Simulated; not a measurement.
# Tl4Ca4F24, r2SCAN: a self-consistent calculation at fixed positions

Program: an electronic-structure code (development build), plane waves with its own PAW datasets. The cell is a slab in vacuum. It was generated, and needn't be a real material.

## Input

Lengths are in Å, energies in eV and positions fractional. Keys for the starting density, mixing and convergence are left out.

```yaml
crystal:
  lattice:
    - [7.366144, 0.0, 0.0]
    - [-2.551225, -6.531137, 0.0]
    - [0.0, 0.0, 28.12392177]
  atoms:
    - { symbol: Tl, position: [0.718127, 0.207361, 0.41603681] }
    - { symbol: Tl, position: [0.712966, 0.211834, 0.63056765] }
    - { symbol: Tl, position: [0.267957, 0.738631, 0.40259848] }
    - { symbol: Tl, position: [0.210745, 0.685405, 0.60774941] }
    - { symbol: Ca, position: [0.996533, 0.510468, 0.30223381] }
    - { symbol: Ca, position: [0.975264, 0.460959, 0.51334926] }
    - { symbol: Ca, position: [0.494384, 0.977652, 0.31121997] }
    - { symbol: Ca, position: [0.443137, 0.936153, 0.52135369] }
    - { symbol: F, position: [0.54734, 0.410735, 0.48774869] }
    - { symbol: F, position: [0.573186, 0.366788, 0.67893831] }
    - { symbol: F, position: [0.890856, 0.028585, 0.48727082] }
    - { symbol: F, position: [0.892344, 0.022398, 0.69776619] }
    - { symbol: F, position: [0.416392, 0.599593, 0.33712408] }
    - { symbol: F, position: [0.403618, 0.497844, 0.53804991] }
    - { symbol: F, position: [0.067679, 0.941254, 0.33381955] }
    - { symbol: F, position: [0.020243, 0.882081, 0.54003095] }
    - { symbol: F, position: [0.887052, 0.643589, 0.45748797] }
    - { symbol: F, position: [0.893431, 0.639388, 0.67483861] }
    - { symbol: F, position: [0.55568, 0.807779, 0.46531732] }
    - { symbol: F, position: [0.559271, 0.751525, 0.68182538] }
    - { symbol: F, position: [0.682241, 0.935989, 0.36350223] }
    - { symbol: F, position: [0.651842, 0.910577, 0.57107001] }
    - { symbol: F, position: [0.830313, 0.564558, 0.36436621] }
    - { symbol: F, position: [0.791244, 0.500714, 0.56308928] }
    - { symbol: F, position: [0.066748, 0.313195, 0.36037126] }
    - { symbol: F, position: [0.023932, 0.264064, 0.5636589] }
    - { symbol: F, position: [0.417836, 0.157195, 0.35873046] }
    - { symbol: F, position: [0.363135, 0.127418, 0.5587992] }
    - { symbol: F, position: [0.281536, 0.022508, 0.46102571] }
    - { symbol: F, position: [0.275459, 0.041788, 0.67857054] }
    - { symbol: F, position: [0.157247, 0.427969, 0.4659848] }
    - { symbol: F, position: [0.146509, 0.325775, 0.67169234] }
kpoints:
  mp_grid: { grid: [3, 3, 1], shift: [0.0, 0.5, 0.0] }
magnetization:
  spin_polarized: false
scf:
  occupations: { method: fermi_dirac }
  lower_state_search: "off"
hamiltonian:
  pseudopotentials: { kind: paw }
  xc: r2scan
efield:
  axis: 3
  dipole_correction: true
basis:
  ecutwfc: 500
```

## Result

- Free energy: -72526.0619 eV per cell, -2266.4394 eV per atom (its zero depends on the PAW datasets)
- Energy extrapolated to zero smearing: -72525.4662 eV per cell
- Valence electrons: 260
- k-points at the start of the run: 5
- Spin: not polarised

Electrons near each atom are the smooth valence density's integral over a sphere (radii in Å: Tl 1.40, Ca 1.40, F 0.96). The spheres may overlap, only waves up to 11 Å⁻¹ are summed, and the values aren't ionic charges.

| Atom | Electrons |
|---|---|
| Tl 1 | 10.90 |
| Tl 2 | 10.75 |
| Tl 3 | 10.87 |
| Tl 4 | 10.95 |
| Ca 5 | 8.35 |
| Ca 6 | 8.95 |
| Ca 7 | 8.62 |
| Ca 8 | 8.86 |
| F 9 | 6.38 |
| F 10 | 6.45 |
| F 11 | 6.40 |
| F 12 | 6.33 |
| F 13 | 6.59 |
| F 14 | 6.40 |
| F 15 | 6.54 |
| F 16 | 6.40 |
| F 17 | 6.53 |
| F 18 | 6.40 |
| F 19 | 6.61 |
| F 20 | 6.37 |
| F 21 | 6.67 |
| F 22 | 6.60 |
| F 23 | 6.61 |
| F 24 | 6.63 |
| F 25 | 6.60 |
| F 26 | 6.59 |
| F 27 | 6.66 |
| F 28 | 6.63 |
| F 29 | 6.57 |
| F 30 | 6.37 |
| F 31 | 6.66 |
| F 32 | 6.38 |

Long-wave Fourier components of the smooth valence density, as its integral over the cell times exp(-iG·r), in electrons:

| h k l | d, Å | Re | Im |
|---|---|---|---|
| 0 0 1 | 28.124 | -190 | -1.28 |
| 0 0 2 | 14.062 | 48.8 | 3.20 |
| 0 0 3 | 9.375 | 39.2 | -2.91 |
| 0 0 4 | 7.031 | -22.9 | -4.33 |
| 1 0 0 | 6.861 | 0.83 | 1.39 |
| 1 0 1 | 6.666 | -6.58 | 1.15 |
| 1 0 -1 | 6.666 | 7.23 | -1.47 |
| 0 1 0 | 6.531 | 4.29 | 0.43 |
| 0 1 1 | 6.362 | 7.09 | -0.49 |
| 0 1 -1 | 6.362 | -10.4 | 0.12 |
| 1 0 2 | 6.166 | 3.24 | -4.57 |
| 1 0 -2 | 6.166 | -5.68 | 0.76 |
| 1 -1 0 | 5.929 | -38.1 | 3.13 |
| 0 1 2 | 5.923 | -12.1 | 3.76 |

This state isn't known to be the ground state.
